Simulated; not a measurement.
# S8InFeCr4, PBE: a self-consistent calculation at fixed positions

Program: an electronic-structure code (development build), plane waves with its own PAW datasets. The cell is a known structure type with other elements put in, then strained and with its atoms displaced. It was generated, and needn't be a real material.

## Input

Lengths are in Å, energies in eV and positions fractional. Keys for the starting density, mixing and convergence are left out.

```yaml
crystal:
  lattice:
    - [-0.063354, 5.032357, 4.994957]
    - [4.847898, 0.027143, 4.90446]
    - [4.868761, 4.962723, 0.00628]
  atoms:
    - { symbol: S, position: [0.613887, 0.612533, 0.621874] }
    - { symbol: S, position: [0.159251, 0.622711, 0.603719] }
    - { symbol: S, position: [0.619861, 0.600249, 0.15402] }
    - { symbol: S, position: [0.616748, 0.150185, 0.611177] }
    - { symbol: S, position: [0.126907, 0.141594, 0.126831] }
    - { symbol: S, position: [0.607749, 0.142216, 0.126533] }
    - { symbol: S, position: [0.133195, 0.116817, 0.619707] }
    - { symbol: S, position: [0.148611, 0.586455, 0.12655] }
    - { symbol: In, position: [0.746207, 0.750155, 0.740494] }
    - { symbol: Fe, position: [0.001467, 0.004336, 0.993145] }
    - { symbol: Cr, position: [0.37451, 0.350333, 0.379245] }
    - { symbol: Cr, position: [0.870557, 0.377536, 0.383792] }
    - { symbol: Cr, position: [0.361677, 0.368702, 0.889672] }
    - { symbol: Cr, position: [0.379213, 0.870753, 0.364977] }
kpoints:
  mp_grid: { grid: [3, 3, 3], shift: [0.0, 0.0, 0.5] }
magnetization:
  spin_polarized: false
scf:
  occupations: { method: fermi_dirac }
  lower_state_search: "off"
hamiltonian:
  pseudopotentials: { kind: paw }
  xc: pbe
basis:
  ecutwfc: 420
```

## Result

- Free energy: -30809.5460 eV per cell, -2200.6819 eV per atom (its zero depends on the PAW datasets)
- Energy extrapolated to zero smearing: -30809.1963 eV per cell
- Valence electrons: 133
- k-points at the start of the run: 14
- Spin: not polarised

Electrons near each atom are the smooth valence density's integral over a sphere (radii in Å: S 1.32, In 1.40, Fe 1.40, Cr 1.40). The spheres may overlap, only waves up to 11 Å⁻¹ are summed, and the values aren't ionic charges.

| Atom | Electrons |
|---|---|
| S 1 | 5.61 |
| S 2 | 5.50 |
| S 3 | 5.51 |
| S 4 | 5.58 |
| S 5 | 5.48 |
| S 6 | 5.48 |
| S 7 | 5.52 |
| S 8 | 5.49 |
| In 9 | 11.98 |
| Fe 10 | 15.90 |
| Cr 11 | 13.61 |
| Cr 12 | 13.48 |
| Cr 13 | 13.63 |
| Cr 14 | 13.46 |

Long-wave Fourier components of the smooth valence density, as its integral over the cell times exp(-iG·r), in electrons:

| h k l | d, Å | Re | Im |
|---|---|---|---|
| 1 0 0 | 5.790 | -5.37 | -9.23 |
| 1 1 1 | 5.691 | -3.10 | 9.04 |
| 0 0 1 | 5.683 | -4.64 | -8.23 |
| 0 1 0 | 5.650 | -4.20 | -11.0 |
| 1 0 1 | 4.983 | 4.03 | -0.35 |
| 1 1 0 | 4.945 | 2.42 | -0.96 |
| 0 1 1 | 4.889 | 2.59 | -0.45 |
| 2 1 1 | 3.545 | 21.1 | 1.45 |
| 1 0 -1 | 3.507 | 21.1 | -4.37 |
| 1 -1 0 | 3.505 | 21.0 | -0.42 |
| 0 1 -1 | 3.477 | 20.8 | -2.13 |
| 1 1 2 | 3.475 | 20.6 | 2.50 |
| 1 2 1 | 3.448 | 21.2 | -3.57 |
| 2 0 1 | 3.026 | 24.7 | -20.7 |

This state isn't known to be the ground state.
